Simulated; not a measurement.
# PrS2Na, B3LYP5: a self-consistent calculation at fixed positions

Program: an electronic-structure code (development build), plane waves with its own PAW datasets. The cell is a known structure type with other elements put in, at an estimated volume. It was generated, and needn't be a real material.

## Input

Lengths are in Å, energies in eV and positions fractional. Keys for the starting density, mixing and convergence are left out.

```yaml
crystal:
  lattice:
    - [3.974526, 0.0, 0.0]
    - [-1.987263, 3.442047, 0.0]
    - [-1.987263, 1.147349, 7.186661]
  atoms:
    - { symbol: Pr, position: [0.5, 0.5, 0.5] }
    - { symbol: S, position: [0.2329, 0.7671, 0.6987] }
    - { symbol: S, position: [0.7671, 0.2329, 0.3013] }
    - { symbol: Na, position: [0.0, 0.0, 0.0] }
kpoints:
  mp_grid: { grid: [3, 3, 2], shift: [0, 0, 0] }
magnetization:
  spin_polarized: false
scf:
  occupations: { method: methfessel_paxton, width: 0.0115 }
hamiltonian:
  pseudopotentials: { kind: paw }
  xc: b3lyp5
basis:
  ecutwfc: 420
```

## Result

The hybrid ran on the mesh above. Its free energy and density were then corrected to a 5×5×3 mesh, by adding the change that a BLYP run showed between the two meshes.

- Free energy: -10247.7396 eV per cell, -2561.9349 eV per atom (its zero depends on the PAW datasets)
- Valence electrons: 34
- k-points at the start of the run: 8
- Spin: not polarised

Electrons near each atom are the smooth valence density's integral over a sphere (radii in Å: Pr 1.40, S 1.32, Na 1.40). The spheres may overlap, only waves up to 11 Å⁻¹ are summed, and the values aren't ionic charges.

| Atom | Electrons |
|---|---|
| Pr 1 | 10.51 |
| S 2 | 5.51 |
| S 3 | 5.51 |
| Na 4 | 8.15 |

Long-wave Fourier components of the smooth valence density, as its integral over the cell times exp(-iG·r), in electrons:

| h k l | d, Å | Re | Im |
|---|---|---|---|
| 0 0 1 | 7.187 | -5.99 | 0.00 |
| 0 0 2 | 3.593 | 8.39 | 0.00 |
| 1 -1 -1 | 3.399 | 1.13 | 0.00 |
| 0 1 0 | 3.399 | 1.13 | 0.00 |
| 1 0 0 | 3.399 | 1.13 | 0.00 |
| 0 1 1 | 3.279 | 7.04 | 0.00 |
| 1 0 -1 | 3.279 | 7.04 | 0.00 |
| 1 -1 0 | 3.279 | 7.04 | 0.00 |
| 1 -1 -2 | 2.901 | 16.6 | 0.00 |
| 0 1 -1 | 2.901 | 16.6 | 0.00 |
| 1 0 1 | 2.901 | 16.6 | 0.00 |
| 0 1 2 | 2.690 | 3.85 | 0.00 |
| 1 0 -2 | 2.690 | 3.85 | 0.00 |
| 1 -1 1 | 2.690 | 3.85 | 0.00 |

A later search on this cell and these settings reached a state 45 meV per atom lower, so the state above isn't the ground state.
